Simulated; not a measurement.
# Ho2H2Ge2Fe2, r2SCAN +U: a self-consistent calculation at fixed positions

Program: an electronic-structure code (development build), plane waves with its own PAW datasets. The cell is a known structure type with other elements put in, at an estimated volume. It was generated, and needn't be a real material.

## Input

Lengths are in Å, energies in eV and positions fractional. Keys for the starting density, mixing and convergence are left out.

```yaml
crystal:
  lattice:
    - [3.97455898, 0.0, 0.0]
    - [-3.97455898, 6.8841454, 0.0]
    - [0.0, 0.0, 4.6777629]
  atoms:
    - { symbol: Ho, position: [0.0, 0.0, 0.0], spin: 4.0 }
    - { symbol: Ho, position: [0.0, 0.5, 0.0], spin: -4.0 }
    - { symbol: H, position: [0.6667, 0.16665, 0.9056] }
    - { symbol: H, position: [0.6667, 0.66665, 0.9056] }
    - { symbol: Ge, position: [0.3333, 0.33335, 0.4402] }
    - { symbol: Ge, position: [0.3333, 0.83335, 0.4402] }
    - { symbol: Fe, position: [0.6667, 0.16665, 0.5585], spin: 4.0 }
    - { symbol: Fe, position: [0.6667, 0.66665, 0.5585], spin: -4.0 }
kpoints:
  mp_grid: { grid: [5, 3, 4], shift: [0.0, 0.0, 0.0] }
magnetization:
  spin_polarized: true
scf:
  occupations: { method: fermi_dirac, width: 0.0291 }
hamiltonian:
  pseudopotentials: { kind: paw }
  xc: r2scan
  hubbard:
    projectors: all-electron-ortho-atomic
    sites: [{ species: Ho, l: f, u_eff: 4.87 }]
basis:
  ecutwfc: 500
```

## Result

- Free energy: -40276.1711 eV per cell, -5034.5214 eV per atom (its zero depends on the PAW datasets)
- Energy extrapolated to zero smearing: -40276.1655 eV per cell
- Valence electrons: 104
- k-points at the start of the run: 31
- Spin: collinear
- Total spin moment of the cell: about 0.0 μB

Electrons near each atom are the smooth valence density's integral over a sphere (radii in Å: Ho 1.40, H 0.66, Ge 1.40, Fe 1.40). The spheres may overlap, only waves up to 11 Å⁻¹ are summed, and the values aren't ionic charges. The spin moments are the program's own, from other spheres that don't overlap.

| Atom | Electrons | Spin moment, μB |
|---|---|---|
| Ho 1 | 18.68 | 3.99 |
| Ho 2 | 18.68 | -3.99 |
| H 3 | 0.72 | -0.01 |
| H 4 | 0.72 | 0.01 |
| Ge 5 | 13.26 | -0.02 |
| Ge 6 | 13.26 | 0.02 |
| Fe 7 | 15.81 | 2.07 |
| Fe 8 | 15.81 | -2.07 |

Long-wave Fourier components of the smooth valence density, as its integral over the cell times exp(-iG·r), in electrons:

| h k l | d, Å | Re | Im |
|---|---|---|---|
| 0 0 1 | 4.678 | -12.6 | 2.20 |
| 0 2 0 | 3.442 | 5.65 | -4.45 |
| 1 0 0 | 3.442 | 5.61 | 4.47 |
| 1 -2 0 | 3.442 | 5.58 | -4.47 |
| 0 2 1 | 2.772 | 56.7 | 0.77 |
| 0 2 -1 | 2.772 | 30.1 | 2.59 |
| 1 0 1 | 2.772 | 30.0 | -2.60 |
| 1 0 -1 | 2.772 | 56.8 | -0.82 |
| 1 -2 1 | 2.772 | 56.8 | 0.81 |
| 1 -2 -1 | 2.772 | 30.0 | 2.60 |
| 0 0 2 | 2.339 | 48.4 | -0.59 |
| 1 2 0 | 1.987 | 50.4 | 0.00 |
| 1 -4 0 | 1.987 | 50.4 | 0.01 |
| 2 -2 0 | 1.987 | 50.3 | -0.01 |

This state isn't known to be the ground state. An open f shell has many self-consistent states, and a run often ends in a higher one.
